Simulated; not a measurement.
# Sn2Na6Zn, RPBE: a self-consistent calculation at fixed positions

Program: an electronic-structure code (development build), plane waves with its own PAW datasets. The cell is a crystal's, with a point defect. It was generated, and needn't be a real material.

## Input

Lengths are in Å, energies in eV and positions fractional. Keys for the starting density, mixing and convergence are left out.

```yaml
crystal:
  lattice:
    - [0.026481, 5.416164, 0.008785]
    - [5.005193, -2.683705, 0.076868]
    - [1.153842, -0.008478, -9.495505]
  atoms:
    - { symbol: Sn, position: [0.221585, 0.294473, 0.743329] }
    - { symbol: Na, position: [0.82597, 0.648624, 0.247636] }
    - { symbol: Zn, position: [0.993606, 0.990257, 0.001201] }
    - { symbol: Na, position: [0.495945, 0.914479, 0.712135] }
    - { symbol: Sn, position: [0.464253, 0.052015, 0.288544] }
    - { symbol: Na, position: [0.337983, 0.588244, 0.084967] }
    - { symbol: Na, position: [0.67454, 0.398286, 0.933982] }
    - { symbol: Na, position: [0.213093, 0.352193, 0.400077] }
    - { symbol: Na, position: [0.816838, 0.621522, 0.616282] }
kpoints:
  mp_grid: { grid: [4, 4, 2], shift: [0.0, 0.0, 0.0] }
magnetization:
  spin_polarized: false
scf:
  occupations: { method: fermi_dirac }
  lower_state_search: "off"
hamiltonian:
  pseudopotentials: { kind: paw }
  xc: rpbe
basis:
  ecutwfc: 420
```

## Result

- Free energy: -24324.4236 eV per cell, -2702.7137 eV per atom (its zero depends on the PAW datasets)
- Energy extrapolated to zero smearing: -24324.3528 eV per cell
- Valence electrons: 94
- k-points at the start of the run: 20
- Spin: not polarised

Electrons near each atom are the smooth valence density's integral over a sphere (radii in Å: Sn 1.40, Na 1.40, Zn 1.40). The spheres may overlap, only waves up to 11 Å⁻¹ are summed, and the values aren't ionic charges.

| Atom | Electrons |
|---|---|
| Sn 1 | 12.23 |
| Na 2 | 8.35 |
| Zn 3 | 10.98 |
| Na 4 | 8.25 |
| Sn 5 | 12.14 |
| Na 6 | 8.28 |
| Na 7 | 8.30 |
| Na 8 | 8.28 |
| Na 9 | 8.23 |

Long-wave Fourier components of the smooth valence density, as its integral over the cell times exp(-iG·r), in electrons:

| h k l | d, Å | Re | Im |
|---|---|---|---|
| 0 0 1 | 9.513 | 7.81 | -0.18 |
| 0 1 0 | 4.991 | -3.14 | -5.06 |
| 1 0 0 | 4.781 | -5.44 | -6.53 |
| 0 0 2 | 4.756 | -13.1 | -1.12 |
| 1 -1 0 | 4.741 | 13.7 | -5.49 |
| 0 1 1 | 4.623 | 9.01 | -0.96 |
| 1 0 1 | 4.355 | 4.14 | 5.76 |
| 1 -1 -1 | 4.334 | 11.9 | -6.61 |
| 0 1 -1 | 4.241 | -3.30 | 3.45 |
| 1 0 -1 | 4.192 | 3.71 | 0.44 |
| 1 -1 1 | 4.157 | 0.99 | 6.70 |
| 0 1 2 | 3.639 | 13.3 | 4.74 |
| 1 0 2 | 3.455 | 18.5 | 3.17 |
| 1 -1 -2 | 3.449 | 7.44 | 3.57 |

This state isn't known to be the ground state.
